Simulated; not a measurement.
# Fe2N4C2, PBE: a self-consistent calculation at fixed positions

Program: an electronic-structure code (development build), plane waves with its own PAW datasets. The cell matches entry 7054164 of the Crystallography Open Database, at 0.993 times its volume per atom.

## Input

Lengths are in Å, energies in eV and positions fractional. Keys for the starting density, mixing and convergence are left out.

```yaml
crystal:
  lattice:
    - [1.630386, 2.823911, 0.0]
    - [-1.630386, 2.823911, 0.0]
    - [0.0, 0.0, 9.377425]
  atoms:
    - { symbol: Fe, position: [0.0, 0.0, 0.5] }
    - { symbol: Fe, position: [0.0, 0.0, 0.0] }
    - { symbol: "N", position: [0.6667, 0.6666, 0.3795] }
    - { symbol: "N", position: [0.3334, 0.3333, 0.8795] }
    - { symbol: "N", position: [0.6667, 0.6666, 0.1205] }
    - { symbol: "N", position: [0.3333, 0.3333, 0.6205] }
    - { symbol: C, position: [0.6667, 0.6666, 0.25] }
    - { symbol: C, position: [0.3334, 0.3333, 0.75] }
kpoints:
  mp_grid: { grid: [6, 6, 2], shift: [0.0, 0.0, 0.5] }
magnetization:
  spin_polarized: false
scf:
  occupations: { method: fermi_dirac }
  lower_state_search: "off"
hamiltonian:
  pseudopotentials: { kind: paw }
  xc: pbe
basis:
  ecutwfc: 420
```

## Result

- Free energy: -10994.9031 eV per cell, -1374.3629 eV per atom (its zero depends on the PAW datasets)
- Energy extrapolated to zero smearing: -10994.7318 eV per cell
- Valence electrons: 60
- k-points at the start of the run: 36
- Spin: not polarised

Electrons near each atom are the smooth valence density's integral over a sphere (radii in Å: Fe 1.40, N 1.02, C 1.06). The spheres may overlap, only waves up to 11 Å⁻¹ are summed, and the values aren't ionic charges.

| Atom | Electrons |
|---|---|
| Fe 1 | 15.48 |
| Fe 2 | 15.48 |
| N 3 | 5.34 |
| N 4 | 5.34 |
| N 5 | 5.34 |
| N 6 | 5.34 |
| C 7 | 5.34 |
| C 8 | 5.34 |

Long-wave Fourier components of the smooth valence density, as the integral over the cell of the density times exp(-iG·r), in electrons:

| h k l | d, Å | Re | Im |
|---|---|---|---|
| 0 0 2 | 4.689 | 22.3 | 0.00 |
| 0 1 0 | 2.824 | 13.5 | 0.00 |
| 1 0 0 | 2.824 | 13.5 | 0.00 |
| 1 1 0 | 2.824 | 13.6 | 0.00 |
| 0 1 1 | 2.704 | 10.7 | 0.00 |
| 0 1 -1 | 2.704 | -10.7 | 0.00 |
| 1 0 1 | 2.704 | 10.7 | 0.00 |
| 1 0 -1 | 2.704 | -10.7 | 0.00 |
| 1 1 1 | 2.704 | -10.7 | 0.00 |
| 1 1 -1 | 2.704 | 10.7 | 0.00 |
| 0 1 2 | 2.419 | 21.2 | 0.00 |
| 0 1 -2 | 2.419 | 21.2 | 0.00 |
| 1 0 2 | 2.419 | 21.2 | 0.00 |
| 1 0 -2 | 2.419 | 21.2 | 0.00 |

This state isn't known to be the ground state. Spin polarisation was switched off, and a magnetic state may lie much lower.
